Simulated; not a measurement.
# Zn4Pd2O8, r2SCAN: a self-consistent calculation at fixed positions

Program: an electronic-structure code (development build), plane waves with its own PAW datasets. The cell is strained, with displaced atoms. It was generated, and needn't be a real material.

## Input

Lengths are in Å, energies in eV and positions fractional. Keys for the starting density, mixing and convergence are left out.

```yaml
crystal:
  lattice:
    - [0.016554, 4.291308, 4.300362]
    - [4.216118, 0.024861, 4.292055]
    - [4.273631, 4.340514, -0.032652]
  atoms:
    - { symbol: Zn, position: [0.494601, 0.473249, 0.513627] }
    - { symbol: Zn, position: [0.007037, 0.503703, 0.50346] }
    - { symbol: Zn, position: [0.479506, 0.519068, 0.003787] }
    - { symbol: Zn, position: [0.511587, 0.981888, 0.49282] }
    - { symbol: Pd, position: [0.900935, 0.882492, 0.863936] }
    - { symbol: Pd, position: [0.106132, 0.131174, 0.136982] }
    - { symbol: O, position: [0.209327, 0.244594, 0.299839] }
    - { symbol: O, position: [0.258144, 0.723236, 0.765328] }
    - { symbol: O, position: [0.262605, 0.244899, 0.759598] }
    - { symbol: O, position: [0.749145, 0.288834, 0.695753] }
    - { symbol: O, position: [0.714236, 0.234038, 0.304799] }
    - { symbol: O, position: [0.753466, 0.733061, 0.75913] }
    - { symbol: O, position: [0.245132, 0.743103, 0.274826] }
    - { symbol: O, position: [0.747802, 0.760868, 0.263757] }
kpoints:
  mp_grid: { grid: [4, 4, 4], shift: [0.5, 0.5, 0.5] }
magnetization:
  spin_polarized: false
scf:
  occupations: { method: fermi_dirac }
  lower_state_search: "off"
hamiltonian:
  pseudopotentials: { kind: paw }
  xc: r2scan
basis:
  ecutwfc: 500
```

## Result

- Free energy: -31811.3436 eV per cell, -2272.2388 eV per atom (its zero depends on the PAW datasets)
- Energy extrapolated to zero smearing: -31811.2201 eV per cell
- Valence electrons: 132
- k-points at the start of the run: 32
- Spin: not polarised

Electrons near each atom are the smooth valence density's integral over a sphere (radii in Å: Zn 1.40, Pd 1.40, O 0.95). The spheres may overlap, only waves up to 11 Å⁻¹ are summed, and the values aren't ionic charges.

| Atom | Electrons |
|---|---|
| Zn 1 | 12.02 |
| Zn 2 | 11.71 |
| Zn 3 | 11.36 |
| Zn 4 | 11.69 |
| Pd 5 | 17.77 |
| Pd 6 | 17.85 |
| O 7 | 5.67 |
| O 8 | 5.78 |
| O 9 | 5.68 |
| O 10 | 5.66 |
| O 11 | 5.70 |
| O 12 | 5.65 |
| O 13 | 5.70 |
| O 14 | 5.65 |

Long-wave Fourier components of the smooth valence density, as its integral over the cell times exp(-iG·r), in electrons:

| h k l | d, Å | Re | Im |
|---|---|---|---|
| 0 0 1 | 5.000 | -6.38 | 0.62 |
| 1 1 1 | 4.950 | 0.17 | -0.10 |
| 1 0 0 | 4.924 | 3.14 | -1.71 |
| 0 1 0 | 4.911 | -0.89 | 0.09 |
| 1 1 0 | 4.312 | 3.60 | 2.07 |
| 1 0 1 | 4.303 | 2.17 | -4.10 |
| 0 1 1 | 4.236 | -1.44 | 1.35 |
| 0 1 -1 | 3.054 | 22.6 | 7.94 |
| 1 1 2 | 3.045 | -22.4 | -0.93 |
| 2 1 1 | 3.038 | -22.5 | 4.15 |
| 1 0 -1 | 3.036 | 22.1 | -2.62 |
| 1 2 1 | 3.008 | -22.8 | 8.53 |
| 1 -1 0 | 2.993 | 22.4 | 2.77 |
| 1 1 -1 | 2.611 | 30.0 | -2.99 |

This state isn't known to be the ground state.
